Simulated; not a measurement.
# LaCNO, B3LYP: a self-consistent calculation at fixed positions

Program: an electronic-structure code (development build), plane waves with its own PAW datasets. The system is an isolated atom, molecule or cluster in a periodic box.

## Input

Lengths are in Å, energies in eV and positions fractional. Keys for the starting density, mixing and convergence are left out.

```yaml
crystal:
  lattice:
    - [15.666692, 0.0, 0.0]
    - [0.0, 15.666692, 0.0]
    - [0.0, 0.0, 15.666692]
  atoms:
    - { symbol: La, position: [0.5, 0.5, 0.5] }
    - { symbol: C, position: [0.651685725, 0.5, 0.605229017] }
    - { symbol: "N", position: [0.712522297, 0.5, 0.647433204] }
    - { symbol: O, position: [0.381570398, 0.5, 0.582158229] }
kpoints:
  mp_grid: { grid: [1, 1, 1], shift: [0, 0, 0] }
magnetization:
  spin_polarized: false
scf:
  occupations: { method: gaussian, width: 0.1802 }
hamiltonian:
  pseudopotentials: { kind: paw }
  xc: b3lyp
basis:
  ecutwfc: 420
```

## Result

- Free energy: -7470.3479 eV per cell, -1867.5870 eV per atom (its zero depends on the PAW datasets)
- Valence electrons: 26
- k-points at the start of the run: 1
- Spin: not polarised

Electrons near each atom are the smooth valence density's integral over a sphere (radii in Å: La 1.40, C 1.06, N 1.02, O 0.95). The spheres may overlap, only waves up to 11 Å⁻¹ are summed, and the values aren't ionic charges.

| Atom | Electrons |
|---|---|
| La 1 | 8.12 |
| C 2 | 4.56 |
| N 3 | 5.24 |
| O 4 | 5.43 |

Long-wave Fourier components of the smooth valence density, as its integral over the cell times exp(-iG·r), in electrons:

| h k l | d, Å | Re | Im |
|---|---|---|---|
| 0 0 1 | 15.667 | -21.5 | 10.1 |
| 0 1 0 | 15.667 | -25.4 | 0.00 |
| 1 0 0 | 15.667 | -17.8 | 3.97 |
| 0 1 1 | 11.078 | 21.0 | -9.89 |
| 0 1 -1 | 11.078 | 21.0 | 9.89 |
| 1 0 1 | 11.078 | 11.9 | -6.58 |
| 1 0 -1 | 11.078 | 19.6 | 3.09 |
| 1 1 0 | 11.078 | 17.4 | -3.87 |
| 1 -1 0 | 11.078 | 17.4 | -3.87 |
| 1 1 1 | 9.045 | -11.6 | 6.43 |
| 1 1 -1 | 9.045 | -19.1 | -3.04 |
| 1 -1 1 | 9.045 | -11.6 | 6.43 |
| 1 -1 -1 | 9.045 | -19.1 | -3.04 |
| 0 0 2 | 7.833 | 11.3 | -14.0 |

This state isn't known to be the ground state.
